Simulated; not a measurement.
# Re2O4HoBr, LDA: a self-consistent calculation at fixed positions

Program: an electronic-structure code (development build), plane waves with its own PAW datasets. The cell is a known structure type with other elements put in, then strained and with its atoms displaced. It was generated, and needn't be a real material.

## Input

Lengths are in Å, energies in eV and positions fractional. Keys for the starting density, mixing and convergence are left out.

```yaml
crystal:
  lattice:
    - [3.618863, 0.02441, -0.007299]
    - [0.02441, 3.640161, 0.005555]
    - [-0.017262, 0.013138, 8.653344]
  atoms:
    - { symbol: Re, position: [0.489166, 0.490555, 0.723228] }
    - { symbol: Re, position: [0.499092, 0.514411, 0.275965] }
    - { symbol: O, position: [0.502142, 0.98995, 0.845353] }
    - { symbol: O, position: [0.994482, 0.519622, 0.849821] }
    - { symbol: O, position: [0.49272, 0.976376, 0.155918] }
    - { symbol: O, position: [0.992258, 0.50106, 0.156307] }
    - { symbol: Ho, position: [0.012663, 0.005844, 0.997492] }
    - { symbol: Br, position: [0.009931, 0.999628, 0.494788] }
kpoints:
  mp_grid: { grid: [5, 5, 2], shift: [0.0, 0.5, 0.0] }
magnetization:
  spin_polarized: false
scf:
  occupations: { method: gaussian, width: 0.0835 }
  lower_state_search: "off"
hamiltonian:
  pseudopotentials: { kind: paw }
  xc: lda
basis:
  ecutwfc: 420
```

## Result

- Free energy: -37224.9772 eV per cell, -4653.1222 eV per atom (its zero depends on the PAW datasets)
- Energy extrapolated to zero smearing: -37224.9173 eV per cell
- Valence electrons: 82
- k-points at the start of the run: 26
- Spin: not polarised

Electrons near each atom are the smooth valence density's integral over a sphere (radii in Å: Re 1.40, O 0.95, Ho 1.40, Br 1.40). The spheres may overlap, only waves up to 11 Å⁻¹ are summed, and the values aren't ionic charges.

| Atom | Electrons |
|---|---|
| Re 1 | 13.42 |
| Re 2 | 13.53 |
| O 3 | 5.69 |
| O 4 | 5.68 |
| O 5 | 5.70 |
| O 6 | 5.69 |
| Ho 7 | 19.39 |
| Br 8 | 5.94 |

Long-wave Fourier components of the smooth valence density, as its integral over the cell times exp(-iG·r), in electrons:

| h k l | d, Å | Re | Im |
|---|---|---|---|
| 0 0 1 | 8.653 | 22.0 | -0.06 |
| 0 0 2 | 4.327 | -6.92 | 0.88 |
| 0 1 0 | 3.640 | -0.27 | 1.44 |
| 1 0 0 | 3.619 | -0.31 | -1.90 |
| 0 1 1 | 3.359 | 15.4 | 0.56 |
| 0 1 -1 | 3.352 | 12.9 | 0.06 |
| 1 0 -1 | 3.343 | 13.9 | -0.76 |
| 1 0 1 | 3.334 | 14.7 | -0.64 |
| 0 0 3 | 2.884 | 0.97 | 1.00 |
| 0 1 2 | 2.790 | 28.7 | -0.57 |
| 1 0 -2 | 2.781 | 29.8 | -1.43 |
| 0 1 -2 | 2.781 | 29.6 | -1.80 |
| 1 0 2 | 2.770 | 29.1 | -0.01 |
| 1 1 0 | 2.584 | 12.1 | -2.04 |

This state isn't known to be the ground state.
